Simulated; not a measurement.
# Zr2Ga6, PBE with spin-orbit coupling: a self-consistent calculation at fixed positions

Program: an electronic-structure code (development build), plane waves with its own PAW datasets. The cell is strained, with displaced atoms. It was generated, and needn't be a real material.

## Input

Lengths are in Å, energies in eV and positions fractional. Keys for the starting density, mixing and convergence are left out.

```yaml
crystal:
  lattice:
    - [-1.926521, 1.84301, 4.320648]
    - [4.018726, 0.147656, 0.008202]
    - [2.221832, 6.086442, -4.439883]
  atoms:
    - { symbol: Zr, position: [0.966889, 0.96073, 0.025198] }
    - { symbol: Zr, position: [0.509037, 0.950325, 0.497837] }
    - { symbol: Ga, position: [0.262564, 0.499779, 0.238531] }
    - { symbol: Ga, position: [0.716024, 0.480659, 0.76822] }
    - { symbol: Ga, position: [0.117482, 0.228815, 0.605767] }
    - { symbol: Ga, position: [0.626371, 0.241104, 0.121719] }
    - { symbol: Ga, position: [0.427205, 0.797907, 0.854504] }
    - { symbol: Ga, position: [0.927745, 0.7549, 0.363135] }
kpoints:
  mp_grid: { grid: [4, 5, 3], shift: [0.5, 0.0, 0.5] }
magnetization:
  noncollinear: true
  spin_orbit: true
scf:
  occupations: { method: fermi_dirac }
hamiltonian:
  pseudopotentials: { kind: paw_fr }
  xc: pbe
basis:
  ecutwfc: 420
```

## Result

- Free energy: -31069.8119 eV per cell, -3883.7265 eV per atom (its zero depends on the PAW datasets)
- Energy extrapolated to zero smearing: -31069.7538 eV per cell
- Valence electrons: 102
- k-points at the start of the run: 30
- Spin: spinor wavefunctions, with every site's spin moment under 0.01 μB

Electrons near each atom are the smooth valence density's integral over a sphere (radii in Å: Zr 1.40, Ga 1.40). The spheres may overlap, only waves up to 11 Å⁻¹ are summed, and the values aren't ionic charges.

| Atom | Electrons |
|---|---|
| Zr 1 | 10.26 |
| Zr 2 | 10.17 |
| Ga 3 | 12.14 |
| Ga 4 | 12.22 |
| Ga 5 | 12.08 |
| Ga 6 | 12.13 |
| Ga 7 | 12.20 |
| Ga 8 | 12.21 |

Long-wave Fourier components of the smooth valence density, as its integral over the cell times exp(-iG·r), in electrons:

| h k l | d, Å | Re | Im |
|---|---|---|---|
| 0 0 1 | 7.286 | 0.81 | -2.35 |
| 1 0 0 | 4.613 | -2.86 | 2.50 |
| 1 0 -1 | 4.353 | -4.05 | 14.3 |
| 0 1 0 | 3.651 | -0.81 | 2.54 |
| 0 0 2 | 3.643 | -6.71 | -1.48 |
| 1 -1 -1 | 3.635 | -3.41 | -2.89 |
| 0 1 1 | 3.602 | -0.11 | 0.71 |
| 1 0 1 | 3.561 | -11.8 | -0.44 |
| 1 -1 0 | 3.396 | 0.13 | 0.52 |
| 1 0 -2 | 3.224 | 7.05 | 3.67 |
| 1 -1 -2 | 3.126 | -3.64 | 6.45 |
| 0 1 -1 | 3.006 | -1.36 | -2.03 |
| 0 1 2 | 2.926 | -6.14 | -2.96 |
| 1 -1 1 | 2.717 | -7.01 | -1.97 |

This state isn't known to be the ground state.
